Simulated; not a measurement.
# S6Cr2Eu2, r2SCAN: a self-consistent calculation at fixed positions

Program: an electronic-structure code (development build), plane waves with its own PAW datasets. The cell is a known structure type with other elements put in, at an estimated volume. It was generated, and needn't be a real material.

## Input

Lengths are in Å, energies in eV and positions fractional. Keys for the starting density, mixing and convergence are left out.

```yaml
crystal:
  lattice:
    - [-3.351147, 3.351147, 4.441744]
    - [3.351147, -3.351147, 4.441744]
    - [3.351147, 3.351147, -4.441744]
  atoms:
    - { symbol: S, position: [0.75, 0.25, 0.5] }
    - { symbol: S, position: [0.25, 0.75, 0.5] }
    - { symbol: Cr, position: [0.5, 0.0, 0.5] }
    - { symbol: Cr, position: [0.0, 0.5, 0.5] }
    - { symbol: Eu, position: [0.25, 0.25, 0.0] }
    - { symbol: Eu, position: [0.75, 0.75, 0.0] }
    - { symbol: S, position: [0.732, 0.232, 0.964] }
    - { symbol: S, position: [0.232, 0.268, 0.5] }
    - { symbol: S, position: [0.268, 0.768, 0.036] }
    - { symbol: S, position: [0.768, 0.732, 0.5] }
kpoints:
  mp_grid: { grid: [4, 4, 4], shift: [0.0, 0.0, 0.0] }
magnetization:
  spin_polarized: false
scf:
  occupations: { method: fermi_dirac }
  lower_state_search: standard
hamiltonian:
  pseudopotentials: { kind: paw }
  xc: r2scan
basis:
  ecutwfc: 500
```

## Result

- Free energy: -29755.2197 eV per cell, -2975.5220 eV per atom (its zero depends on the PAW datasets)
- Energy extrapolated to zero smearing: -29754.9259 eV per cell
- Valence electrons: 98
- k-points at the start of the run: 36 (the crystal's symmetry wasn't imposed)
- Spin: not polarised

Electrons near each atom are the smooth valence density's integral over a sphere (radii in Å: S 1.32, Cr 1.40, Eu 1.40). The spheres may overlap, only waves up to 11 Å⁻¹ are summed, and the values aren't ionic charges.

| Atom | Electrons |
|---|---|
| S 1 | 5.52 |
| S 2 | 5.52 |
| Cr 3 | 13.87 |
| Cr 4 | 13.87 |
| Eu 5 | 14.52 |
| Eu 6 | 14.52 |
| S 7 | 5.45 |
| S 8 | 5.45 |
| S 9 | 5.45 |
| S 10 | 5.45 |

Long-wave Fourier components of the smooth valence density, as its integral over the cell times exp(-iG·r), in electrons:

| h k l | d, Å | Re | Im |
|---|---|---|---|
| 0 0 1 | 4.739 | -6.43 | 0.00 |
| 1 -1 0 | 4.739 | -6.43 | 0.00 |
| 1 1 -1 | 4.442 | 6.16 | 0.00 |
| 1 -1 1 | 3.351 | 34.8 | 0.00 |
| 1 -1 -1 | 3.351 | 34.8 | 0.00 |
| 0 2 -1 | 3.241 | -34.0 | 0.00 |
| 1 1 0 | 3.241 | -34.0 | 0.00 |
| 1 1 -2 | 3.241 | -34.1 | 0.00 |
| 2 0 -1 | 3.241 | -34.0 | 0.00 |
| 0 1 1 | 2.840 | 2.22 | 0.00 |
| 0 1 -2 | 2.840 | -2.22 | 0.00 |
| 1 0 1 | 2.840 | -2.22 | 0.00 |
| 1 0 -2 | 2.840 | 2.22 | 0.00 |
| 1 -2 0 | 2.840 | -2.22 | 0.00 |

This state isn't known to be the ground state.
